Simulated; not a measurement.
# Ru4Ho2Si4, PBE: a self-consistent calculation at fixed positions

Program: an electronic-structure code (development build), plane waves with its own PAW datasets. The cell matches entry 1539434 of the Crystallography Open Database, at 1.040 times its volume per atom.

## Input

Lengths are in Å, energies in eV and positions fractional. Keys for the starting density, mixing and convergence are left out.

```yaml
crystal:
  lattice:
    - [0.0, 4.17756503, 0.0]
    - [2.08878252, -2.08878252, 4.81473487]
    - [-4.17756503, 0.0, 9.62946974]
  atoms:
    - { symbol: Ru, position: [0.125, 0.25, 0.625], spin: 2.0 }
    - { symbol: Ru, position: [0.625, 0.25, 0.125], spin: -2.0 }
    - { symbol: Ru, position: [0.375, 0.75, 0.875], spin: 2.0 }
    - { symbol: Ru, position: [0.875, 0.75, 0.375], spin: -2.0 }
    - { symbol: Ho, position: [0.0, 0.0, 0.0], spin: 4.0 }
    - { symbol: Ho, position: [0.5, 0.0, 0.5], spin: -4.0 }
    - { symbol: Si, position: [0.1875, 0.375, 0.1875] }
    - { symbol: Si, position: [0.6875, 0.375, 0.6875] }
    - { symbol: Si, position: [0.3125, 0.625, 0.3125] }
    - { symbol: Si, position: [0.8125, 0.625, 0.8125] }
kpoints:
  mp_grid: { grid: [5, 5, 3], shift: [0.0, 0.0, 0.0] }
magnetization:
  spin_polarized: true
scf:
  occupations: { method: gaussian, width: 0.0147 }
hamiltonian:
  pseudopotentials: { kind: paw }
  xc: pbe
basis:
  ecutwfc: 420
```

## Result

- Free energy: -48704.8218 eV per cell, -4870.4822 eV per atom (its zero depends on the PAW datasets)
- Energy extrapolated to zero smearing: -48704.8208 eV per cell
- Valence electrons: 122
- k-points at the start of the run: 38 (the crystal's symmetry wasn't imposed)
- Spin: collinear
- Total spin moment of the cell: about 0.0 μB

Electrons near each atom are the smooth valence density's integral over a sphere (radii in Å: Ru 1.40, Ho 1.40, Si 1.40). The spheres may overlap, only waves up to 11 Å⁻¹ are summed, and the values aren't ionic charges. The spin moments are the program's own, from other spheres that don't overlap.

| Atom | Electrons | Spin moment, μB |
|---|---|---|
| Ru 1 | 15.40 | 0.00 |
| Ru 2 | 15.40 | 0.00 |
| Ru 3 | 15.40 | 0.00 |
| Ru 4 | 15.40 | 0.00 |
| Ho 5 | 18.83 | 3.68 |
| Ho 6 | 18.83 | -3.68 |
| Si 7 | 3.92 | 0.00 |
| Si 8 | 3.92 | 0.00 |
| Si 9 | 3.92 | 0.00 |
| Si 10 | 3.92 | 0.00 |

Long-wave Fourier components of the smooth valence density, as its integral over the cell times exp(-iG·r), in electrons:

| h k l | d, Å | Re | Im |
|---|---|---|---|
| 0 1 2 | 4.815 | -17.9 | 0.00 |
| 0 1 0 | 3.833 | 25.9 | 0.00 |
| 0 0 2 | 3.833 | 25.9 | 0.00 |
| 1 -1 -1 | 3.833 | 25.9 | 0.00 |
| 1 0 1 | 3.833 | 25.9 | 0.00 |
| 1 -1 1 | 2.954 | -7.33 | 0.00 |
| 1 0 -1 | 2.954 | -7.33 | 0.00 |
| 0 2 2 | 2.545 | 25.5 | 0.00 |
| 1 -2 -3 | 2.545 | 25.5 | 0.00 |
| 0 1 4 | 2.545 | 25.5 | 0.00 |
| 1 1 3 | 2.545 | 25.5 | 0.00 |
| 1 -2 -1 | 2.518 | 55.6 | 0.00 |
| 1 0 3 | 2.518 | 55.6 | 0.00 |
| 1 1 1 | 2.518 | 55.6 | 0.00 |

This state isn't known to be the ground state. An open f shell has many self-consistent states, and a run often ends in a higher one.
